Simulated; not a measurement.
# Pb, r2SCAN: a self-consistent calculation at fixed positions

Program: an electronic-structure code (development build), plane waves with its own PAW datasets. The system is an isolated atom, molecule or cluster in a periodic box.

## Input

Lengths are in Å, energies in eV and positions fractional. Keys for the starting density, mixing and convergence are left out.

```yaml
crystal:
  lattice:
    - [10.009149, 0.0, 0.0]
    - [0.0, 10.009149, 0.0]
    - [0.0, 0.0, 10.009149]
  atoms:
    - { symbol: Pb, position: [0.5, 0.5, 0.5], spin: 1.0 }
kpoints:
  mp_grid: { grid: [1, 1, 1], shift: [0.0, 0.0, 0.0] }
magnetization:
  spin_polarized: true
scf:
  occupations: { method: fermi_dirac, width: 0.0144 }
hamiltonian:
  pseudopotentials: { kind: paw }
  xc: r2scan
basis:
  ecutwfc: 500
total_charge: 1
```

## Result

- Free energy: -11913.3468 eV per cell, -11913.3468 eV per atom (its zero depends on the PAW datasets)
- Energy extrapolated to zero smearing: -11913.3468 eV per cell
- Valence electrons: 13
- k-points at the start of the run: 1 (the crystal's symmetry wasn't imposed)
- Spin: collinear
- Total spin moment of the cell: about 1.0 μB

Electrons near each atom are the smooth valence density's integral over a sphere (radii in Å: Pb 1.40). The spheres may overlap, only waves up to 11 Å⁻¹ are summed, and the values aren't ionic charges. The spin moments are the program's own, from other spheres that don't overlap.

| Atom | Electrons | Spin moment, μB |
|---|---|---|
| Pb 1 | 11.67 | 1.00 |

Long-wave Fourier components of the smooth valence density, as its integral over the cell times exp(-iG·r), in electrons:

| h k l | d, Å | Re | Im |
|---|---|---|---|
| 0 0 1 | 10.009 | -12.3 | 0.00 |
| 0 1 0 | 10.009 | -12.3 | 0.00 |
| 1 0 0 | 10.009 | -12.3 | 0.00 |
| 0 1 1 | 7.077 | 11.5 | 0.00 |
| 0 1 -1 | 7.077 | 11.8 | 0.00 |
| 1 0 1 | 7.077 | 11.5 | 0.00 |
| 1 0 -1 | 7.077 | 11.8 | 0.00 |
| 1 1 0 | 7.077 | 11.5 | 0.00 |
| 1 -1 0 | 7.077 | 11.8 | 0.00 |
| 1 1 1 | 5.779 | -10.7 | 0.00 |
| 1 1 -1 | 5.779 | -11.1 | 0.00 |
| 1 -1 1 | 5.779 | -11.1 | 0.00 |
| 1 -1 -1 | 5.779 | -11.1 | 0.00 |
| 0 0 2 | 5.005 | 10.5 | 0.00 |

This state isn't known to be the ground state.
